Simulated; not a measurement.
# Hg2Tb2, LDA +U: a self-consistent calculation at fixed positions

Program: an electronic-structure code (development build), plane waves with its own PAW datasets. The cell matches entry 1537653 of the Crystallography Open Database, at 0.990 times its volume per atom.

## Input

Lengths are in Å, energies in eV and positions fractional. Keys for the starting density, mixing and convergence are left out.

```yaml
crystal:
  lattice:
    - [3.66547943, 3.66547943, 0.0]
    - [3.66547943, -3.66547943, 0.0]
    - [0.0, 0.0, 3.66547943]
  atoms:
    - { symbol: Hg, position: [0.0, 0.0, 0.0] }
    - { symbol: Hg, position: [0.5, 0.5, 0.0] }
    - { symbol: Tb, position: [0.0, 0.5, 0.5] }
    - { symbol: Tb, position: [0.5, 0.0, 0.5] }
kpoints:
  mp_grid: { grid: [4, 4, 5], shift: [0.5, 0.5, 0.0] }
magnetization:
  spin_polarized: true
scf:
  occupations: { method: methfessel_paxton, width: 0.2511 }
hamiltonian:
  pseudopotentials: { kind: paw }
  xc: lda
  hubbard:
    projectors: all-electron-ortho-atomic
    sites: [{ species: Tb, l: f, u_eff: 4.35 }]
basis:
  ecutwfc: 420
```

## Result

- Free energy: -46513.5976 eV per cell, -11628.3994 eV per atom (its zero depends on the PAW datasets)
- Energy extrapolated to zero smearing: -46513.5941 eV per cell
- Valence electrons: 78
- k-points at the start of the run: 9
- Spin: collinear
- Total spin moment of the cell: about 13.3 μB

Electrons near each atom are the smooth valence density's integral over a sphere (radii in Å: Hg 1.40, Tb 1.40). The spheres may overlap, only waves up to 11 Å⁻¹ are summed, and the values aren't ionic charges. The spin moments are the program's own, from other spheres that don't overlap.

| Atom | Electrons | Spin moment, μB |
|---|---|---|
| Hg 1 | 18.72 | 0.05 |
| Hg 2 | 18.72 | 0.05 |
| Tb 3 | 16.72 | 6.29 |
| Tb 4 | 16.72 | 6.29 |

Long-wave Fourier components of the smooth valence density, as its integral over the cell times exp(-iG·r), in electrons:

| h k l | d, Å | Re | Im |
|---|---|---|---|
| 1 1 0 | 3.666 | 2.60 | 0.00 |
| 1 -1 0 | 3.666 | 2.60 | 0.00 |
| 0 0 1 | 3.666 | 2.60 | 0.00 |
| 0 2 0 | 2.592 | 41.9 | 0.00 |
| 1 1 1 | 2.592 | 41.9 | 0.00 |
| 1 1 -1 | 2.592 | 41.9 | 0.00 |
| 1 -1 1 | 2.592 | 41.9 | 0.00 |
| 1 -1 -1 | 2.592 | 41.9 | 0.00 |
| 2 0 0 | 2.592 | 41.9 | 0.00 |
| 0 2 1 | 2.116 | 0.31 | 0.00 |
| 0 2 -1 | 2.116 | 0.31 | 0.00 |
| 2 0 1 | 2.116 | 0.31 | 0.00 |
| 2 0 -1 | 2.116 | 0.31 | 0.00 |
| 2 2 0 | 1.833 | 26.6 | 0.00 |

This state isn't known to be the ground state. An open f shell has many self-consistent states, and a run often ends in a higher one.
